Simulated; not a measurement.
# WSr2O6Co, r2SCAN: a self-consistent calculation at fixed positions

Program: an electronic-structure code (development build), plane waves with its own PAW datasets. The cell is strained, with displaced atoms. It was generated, and needn't be a real material.

## Input

Lengths are in Å, energies in eV and positions fractional. Keys for the starting density, mixing and convergence are left out.

```yaml
crystal:
  lattice:
    - [-0.011831, 3.913847, 3.872116]
    - [3.920416, -0.017604, 3.877889]
    - [3.906917, 3.906121, -0.004105]
  atoms:
    - { symbol: W, position: [0.965191, 0.02001, 0.008011] }
    - { symbol: Sr, position: [0.211816, 0.309072, 0.230511] }
    - { symbol: Sr, position: [0.78697, 0.764169, 0.738087] }
    - { symbol: O, position: [0.763658, 0.260636, 0.230161] }
    - { symbol: O, position: [0.226049, 0.725541, 0.292991] }
    - { symbol: O, position: [0.198381, 0.773325, 0.776993] }
    - { symbol: O, position: [0.788555, 0.215775, 0.741451] }
    - { symbol: O, position: [0.276719, 0.280992, 0.72898] }
    - { symbol: O, position: [0.732399, 0.723409, 0.249103] }
    - { symbol: Co, position: [0.508444, 0.511704, 0.471958] }
kpoints:
  mp_grid: { grid: [4, 4, 4], shift: [0.5, 0.5, 0.0] }
magnetization:
  spin_polarized: false
scf:
  occupations: { method: fermi_dirac }
  lower_state_search: "off"
hamiltonian:
  pseudopotentials: { kind: paw }
  xc: r2scan
basis:
  ecutwfc: 500
```

## Result

- Free energy: -26057.1636 eV per cell, -2605.7164 eV per atom (its zero depends on the PAW datasets)
- Energy extrapolated to zero smearing: -26057.0920 eV per cell
- Valence electrons: 87
- k-points at the start of the run: 32
- Spin: not polarised

Electrons near each atom are the smooth valence density's integral over a sphere (radii in Å: W 1.40, Sr 1.40, O 0.95, Co 1.39). The spheres may overlap, only waves up to 11 Å⁻¹ are summed, and the values aren't ionic charges.

| Atom | Electrons |
|---|---|
| W 1 | 13.57 |
| Sr 2 | 8.11 |
| Sr 3 | 8.13 |
| O 4 | 5.86 |
| O 5 | 5.77 |
| O 6 | 5.82 |
| O 7 | 5.89 |
| O 8 | 5.74 |
| O 9 | 5.86 |
| Co 10 | 18.24 |

Long-wave Fourier components of the smooth valence density, as the integral over the cell of the density times exp(-iG·r), in electrons:

| h k l | d, Å | Re | Im |
|---|---|---|---|
| 0 1 0 | 4.523 | -7.63 | 0.41 |
| 1 0 0 | 4.514 | 1.17 | 2.96 |
| 0 0 1 | 4.503 | -4.85 | -2.86 |
| 1 1 1 | 4.496 | -9.05 | -0.22 |
| 0 1 1 | 3.920 | 21.2 | 4.08 |
| 1 0 1 | 3.919 | 21.5 | 5.02 |
| 1 1 0 | 3.877 | 21.4 | 3.77 |
| 1 -1 0 | 2.780 | 18.1 | 4.20 |
| 1 1 2 | 2.762 | 17.8 | 4.15 |
| 0 1 -1 | 2.760 | 17.9 | -8.63 |
| 1 2 1 | 2.757 | 18.3 | -1.04 |
| 1 0 -1 | 2.756 | 17.7 | -1.57 |
| 2 1 1 | 2.753 | 18.0 | 1.75 |
| 1 -1 1 | 2.367 | -3.77 | 0.55 |

This state isn't known to be the ground state. Spin polarisation was switched off, and a magnetic state may lie much lower.
